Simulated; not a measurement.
# Ba2Ir2In8, r2SCAN: a self-consistent calculation at fixed positions

Program: an electronic-structure code (development build), plane waves with its own PAW datasets. The cell is strained, with displaced atoms. It was generated, and needn't be a real material.

## Input

Lengths are in Å, energies in eV and positions fractional. Keys for the starting density, mixing and convergence are left out.

```yaml
crystal:
  lattice:
    - [8.678519, -0.031599, 0.008604]
    - [-0.016073, 4.39225, -0.002073]
    - [0.007872, -0.003728, 7.909349]
  atoms:
    - { symbol: Ba, position: [0.25007, 0.000933, 0.605873] }
    - { symbol: Ba, position: [0.745007, 0.008262, 0.39331] }
    - { symbol: Ir, position: [0.259817, 0.990011, 0.185205] }
    - { symbol: Ir, position: [0.741146, 0.986669, 0.821986] }
    - { symbol: In, position: [0.068212, 0.503211, 0.294746] }
    - { symbol: In, position: [0.429785, 0.504989, 0.301816] }
    - { symbol: In, position: [0.565162, 0.516598, 0.705326] }
    - { symbol: In, position: [0.930106, 0.500163, 0.710401] }
    - { symbol: In, position: [0.244177, 0.492191, 0.947315] }
    - { symbol: In, position: [0.750977, 0.503968, 0.050858] }
    - { symbol: In, position: [0.004323, 0.999698, 0.004424] }
    - { symbol: In, position: [0.499272, 0.998398, 0.002329] }
kpoints:
  mp_grid: { grid: [2, 4, 3], shift: [0.5, 0.5, 0.0] }
magnetization:
  spin_polarized: false
scf:
  occupations: { method: cold, width: 0.019 }
  lower_state_search: "off"
hamiltonian:
  pseudopotentials: { kind: paw }
  xc: r2scan
basis:
  ecutwfc: 500
```

## Result

- Free energy: -80726.6951 eV per cell, -6727.2246 eV per atom (its zero depends on the PAW datasets)
- Energy extrapolated to zero smearing: -80726.6951 eV per cell
- Valence electrons: 158
- k-points at the start of the run: 12
- Spin: not polarised

Electrons near each atom are the smooth valence density's integral over a sphere (radii in Å: Ba 1.40, Ir 1.40, In 1.40). The spheres may overlap, only waves up to 11 Å⁻¹ are summed, and the values aren't ionic charges.

| Atom | Electrons |
|---|---|
| Ba 1 | 7.40 |
| Ba 2 | 7.39 |
| Ir 3 | 16.07 |
| Ir 4 | 16.05 |
| In 5 | 11.47 |
| In 6 | 11.50 |
| In 7 | 11.49 |
| In 8 | 11.46 |
| In 9 | 11.53 |
| In 10 | 11.54 |
| In 11 | 11.57 |
| In 12 | 11.68 |

Long-wave Fourier components of the smooth valence density, as its integral over the cell times exp(-iG·r), in electrons:

| h k l | d, Å | Re | Im |
|---|---|---|---|
| 1 0 0 | 8.678 | -1.73 | -0.60 |
| 0 0 1 | 7.909 | 32.9 | -0.45 |
| 1 0 1 | 5.851 | -27.8 | 0.71 |
| 1 0 -1 | 5.840 | 29.1 | 0.77 |
| 0 1 0 | 4.392 | -1.48 | 3.01 |
| 2 0 0 | 4.339 | -12.0 | -0.68 |
| 0 0 2 | 3.955 | -12.0 | 1.33 |
| 1 -1 0 | 3.930 | -1.12 | 1.02 |
| 1 1 0 | 3.907 | -2.90 | -1.28 |
| 0 1 -1 | 3.841 | 14.2 | 1.37 |
| 0 1 1 | 3.838 | 13.0 | -0.42 |
| 2 0 1 | 3.808 | -5.92 | -0.75 |
| 2 0 -1 | 3.801 | -10.5 | -1.07 |
| 1 0 2 | 3.601 | -7.35 | 0.18 |

This state isn't known to be the ground state.
